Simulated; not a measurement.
# Ru3Nb, a composed functional: a self-consistent calculation at fixed positions

Program: an electronic-structure code (development build), plane waves with its own PAW datasets. The cell is a known structure type with other elements put in, at an estimated volume. It was generated, and needn't be a real material.

## Input

Lengths are in Å, energies in eV and positions fractional. Keys for the starting density, mixing and convergence are left out.

```yaml
crystal:
  lattice:
    - [3.81890247, 0.0, 0.0]
    - [0.0, 3.81890247, 0.0]
    - [0.0, 0.0, 3.81890247]
  atoms:
    - { symbol: Ru, position: [0.0, 0.5, 0.5] }
    - { symbol: Ru, position: [0.5, 0.0, 0.5] }
    - { symbol: Ru, position: [0.5, 0.5, 0.0] }
    - { symbol: Nb, position: [0.0, 0.0, 0.0] }
kpoints:
  mp_grid: { grid: [5, 5, 5], shift: [0.0, 0.0, 0.0] }
magnetization:
  spin_polarized: false
scf:
  occupations: { method: fermi_dirac }
  lower_state_search: "off"
hamiltonian:
  pseudopotentials: { kind: paw }
  xc: { exchange: b88, correlation: lyp }
basis:
  ecutwfc: 420
```

## Result

- Free energy: -22242.5812 eV per cell, -5560.6453 eV per atom (its zero depends on the PAW datasets)
- Energy extrapolated to zero smearing: -22242.4960 eV per cell
- Valence electrons: 61
- k-points at the start of the run: 10
- Spin: not polarised

Electrons near each atom are the smooth valence density's integral over a sphere (radii in Å: Ru 1.40, Nb 1.40). The spheres may overlap, only waves up to 11 Å⁻¹ are summed, and the values aren't ionic charges.

| Atom | Electrons |
|---|---|
| Ru 1 | 15.54 |
| Ru 2 | 15.54 |
| Ru 3 | 15.54 |
| Nb 4 | 11.75 |

Long-wave Fourier components of the smooth valence density, as its integral over the cell times exp(-iG·r), in electrons:

| h k l | d, Å | Re | Im |
|---|---|---|---|
| 0 0 1 | 3.819 | -3.07 | 0.00 |
| 0 1 0 | 3.819 | -3.07 | 0.00 |
| 1 0 0 | 3.819 | -3.07 | 0.00 |
| 0 1 1 | 2.700 | -2.74 | 0.00 |
| 0 1 -1 | 2.700 | -2.74 | 0.00 |
| 1 0 1 | 2.700 | -2.74 | 0.00 |
| 1 0 -1 | 2.700 | -2.74 | 0.00 |
| 1 1 0 | 2.700 | -2.74 | 0.00 |
| 1 -1 0 | 2.700 | -2.74 | 0.00 |
| 1 1 1 | 2.205 | 24.6 | 0.00 |
| 1 1 -1 | 2.205 | 24.6 | 0.00 |
| 1 -1 1 | 2.205 | 24.6 | 0.00 |
| 1 -1 -1 | 2.205 | 24.6 | 0.00 |
| 0 0 2 | 1.909 | 19.3 | 0.00 |

This state isn't known to be the ground state.
